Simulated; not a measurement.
# LaO6Ba2Ru, a composed functional: a self-consistent calculation at fixed positions

Program: an electronic-structure code (development build), plane waves with its own PAW datasets. The cell is a slab in vacuum. It was generated, and needn't be a real material.

## Input

Lengths are in Å, energies in eV and positions fractional. Keys for the starting density, mixing and convergence are left out.

```yaml
crystal:
  lattice:
    - [5.929472, 0.0, 0.0]
    - [2.934716, 5.188123, 0.0]
    - [0.0, 0.0, 19.200915]
  atoms:
    - { symbol: La, position: [0.188097, 0.685096, 0.155939] }
    - { symbol: O, position: [0.575764, 0.490455, 0.216456] }
    - { symbol: O, position: [0.841945, 0.87107, 0.090856] }
    - { symbol: O, position: [0.329747, 0.927592, 0.093742] }
    - { symbol: O, position: [0.048371, 0.464526, 0.222223] }
    - { symbol: Ba, position: [0.525044, 0.053514, 0.210757] }
    - { symbol: Ba, position: [0.864617, 0.355926, 0.099715] }
    - { symbol: Ru, position: [0.492489, 0.030076, 0.02668], spin: 2.0 }
    - { symbol: O, position: [0.341728, 0.382625, 0.077204] }
    - { symbol: O, position: [0.023242, 0.996675, 0.239022] }
kpoints:
  mp_grid: { grid: [4, 4, 1], shift: [0.5, 0.5, 0.0] }
magnetization:
  spin_polarized: true
scf:
  occupations: { method: fermi_dirac }
hamiltonian:
  pseudopotentials: { kind: paw }
  xc: { exchange: { b88: 0.63, rpbe: 0.37 }, correlation: pbe }
basis:
  ecutwfc: 420
```

## Result

- Free energy: -27508.6438 eV per cell, -2750.8644 eV per atom (its zero depends on the PAW datasets)
- Energy extrapolated to zero smearing: -27508.5197 eV per cell
- Valence electrons: 83
- k-points at the start of the run: 8
- Spin: collinear
- Total spin moment of the cell: about 0.2 μB

Electrons near each atom are the smooth valence density's integral over a sphere (radii in Å: La 1.40, O 0.95, Ba 1.40, Ru 1.40). The spheres may overlap, only waves up to 11 Å⁻¹ are summed, and the values aren't ionic charges. The spin moments are the program's own, from other spheres that don't overlap.

| Atom | Electrons | Spin moment, μB |
|---|---|---|
| La 1 | 8.67 | -0.07 |
| O 2 | 5.46 | -0.54 |
| O 3 | 5.59 | 0.04 |
| O 4 | 5.67 | 0.14 |
| O 5 | 5.47 | -0.53 |
| Ba 6 | 7.37 | 0.01 |
| Ba 7 | 7.38 | 0.01 |
| Ru 8 | 15.03 | 1.09 |
| O 9 | 5.60 | 0.05 |
| O 10 | 5.40 | -0.72 |

Long-wave Fourier components of the smooth valence density, as the integral over the cell of the density times exp(-iG·r), in electrons:

| h k l | d, Å | Re | Im |
|---|---|---|---|
| 0 0 1 | 19.201 | 49.5 | -53.7 |
| 0 0 2 | 9.601 | -3.37 | -47.4 |
| 0 0 3 | 6.400 | -12.2 | -11.9 |
| 0 1 0 | 5.188 | 11.2 | -1.58 |
| 1 0 0 | 5.161 | -9.03 | -6.51 |
| 1 1 0 | 5.135 | -9.58 | 6.77 |
| 0 1 1 | 5.008 | 11.7 | -2.18 |
| 0 1 -1 | 5.008 | 10.7 | -0.55 |
| 1 0 1 | 4.984 | -15.6 | -5.60 |
| 1 0 -1 | 4.984 | -7.22 | -3.18 |
| 1 1 1 | 4.961 | -8.02 | 3.66 |
| 1 1 -1 | 4.961 | -15.7 | 5.99 |
| 0 0 4 | 4.800 | 6.96 | -5.60 |
| 0 1 2 | 4.564 | 14.1 | -4.47 |

This state isn't known to be the ground state.
